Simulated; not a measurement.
# PdSe2O8V2, r2SCAN: a self-consistent calculation at fixed positions

Program: an electronic-structure code (development build), plane waves with its own PAW datasets. The cell is a known structure type with other elements put in, at an estimated volume. It was generated, and needn't be a real material.

## Input

Lengths are in Å, energies in eV and positions fractional. Keys for the starting density, mixing and convergence are left out.

```yaml
crystal:
  lattice:
    - [4.740189, 0.0, 0.0]
    - [1.891235, 5.442193, 0.0]
    - [0.464327, 1.856002, 6.597229]
  atoms:
    - { symbol: Pd, position: [0.5, 0.0, 0.5] }
    - { symbol: Se, position: [0.11685, 0.6855, 0.71516] }
    - { symbol: Se, position: [0.88315, 0.3145, 0.28484] }
    - { symbol: O, position: [0.2606, 0.7845, 0.5022] }
    - { symbol: O, position: [0.7394, 0.2155, 0.4978] }
    - { symbol: O, position: [0.1031, 0.8636, 0.8513] }
    - { symbol: O, position: [0.8969, 0.1364, 0.1487] }
    - { symbol: O, position: [0.2852, 0.3997, 0.8164] }
    - { symbol: O, position: [0.7148, 0.6003, 0.1836] }
    - { symbol: O, position: [0.2087, 0.3087, 0.3426] }
    - { symbol: O, position: [0.7913, 0.6913, 0.6574] }
    - { symbol: V, position: [0.8002, 0.2674, 0.81259] }
    - { symbol: V, position: [0.1998, 0.7326, 0.18741] }
kpoints:
  mp_grid: { grid: [4, 4, 3], shift: [0.0, 0.5, 0.5] }
magnetization:
  spin_polarized: false
scf:
  occupations: { method: fermi_dirac }
  lower_state_search: "off"
hamiltonian:
  pseudopotentials: { kind: paw }
  xc: r2scan
basis:
  ecutwfc: 500
```

## Result

- Free energy: -28305.8177 eV per cell, -2177.3706 eV per atom (its zero depends on the PAW datasets)
- Energy extrapolated to zero smearing: -28305.6438 eV per cell
- Valence electrons: 124
- k-points at the start of the run: 24
- Spin: not polarised

Electrons near each atom are the smooth valence density's integral over a sphere (radii in Å: Pd 1.40, Se 1.40, O 0.95, V 1.40). The spheres may overlap, only waves up to 11 Å⁻¹ are summed, and the values aren't ionic charges.

| Atom | Electrons |
|---|---|
| Pd 1 | 18.08 |
| Se 2 | 19.50 |
| Se 3 | 19.50 |
| O 4 | 5.97 |
| O 5 | 5.97 |
| O 6 | 5.98 |
| O 7 | 5.98 |
| O 8 | 5.95 |
| O 9 | 5.95 |
| O 10 | 5.96 |
| O 11 | 5.96 |
| V 12 | 11.77 |
| V 13 | 11.77 |

Long-wave Fourier components of the smooth valence density, as its integral over the cell times exp(-iG·r), in electrons:

| h k l | d, Å | Re | Im |
|---|---|---|---|
| 0 0 1 | 6.597 | -19.9 | 0.00 |
| 0 1 0 | 5.239 | -0.89 | 0.00 |
| 0 1 1 | 4.781 | -26.3 | 0.00 |
| 1 0 0 | 4.476 | 18.8 | 0.00 |
| 1 1 0 | 4.124 | 17.5 | 0.00 |
| 1 1 1 | 3.839 | -5.22 | 0.00 |
| 1 0 -1 | 3.749 | 10.3 | 0.00 |
| 1 0 1 | 3.660 | 19.4 | 0.00 |
| 0 1 -1 | 3.649 | 0.54 | 0.00 |
| 0 0 2 | 3.299 | -23.6 | 0.00 |
| 1 1 -1 | 3.232 | 39.0 | 0.00 |
| 0 1 2 | 3.211 | 54.0 | 0.00 |
| 1 -1 0 | 2.963 | -41.2 | 0.00 |
| 1 -1 -1 | 2.893 | 5.53 | 0.00 |

This state isn't known to be the ground state.
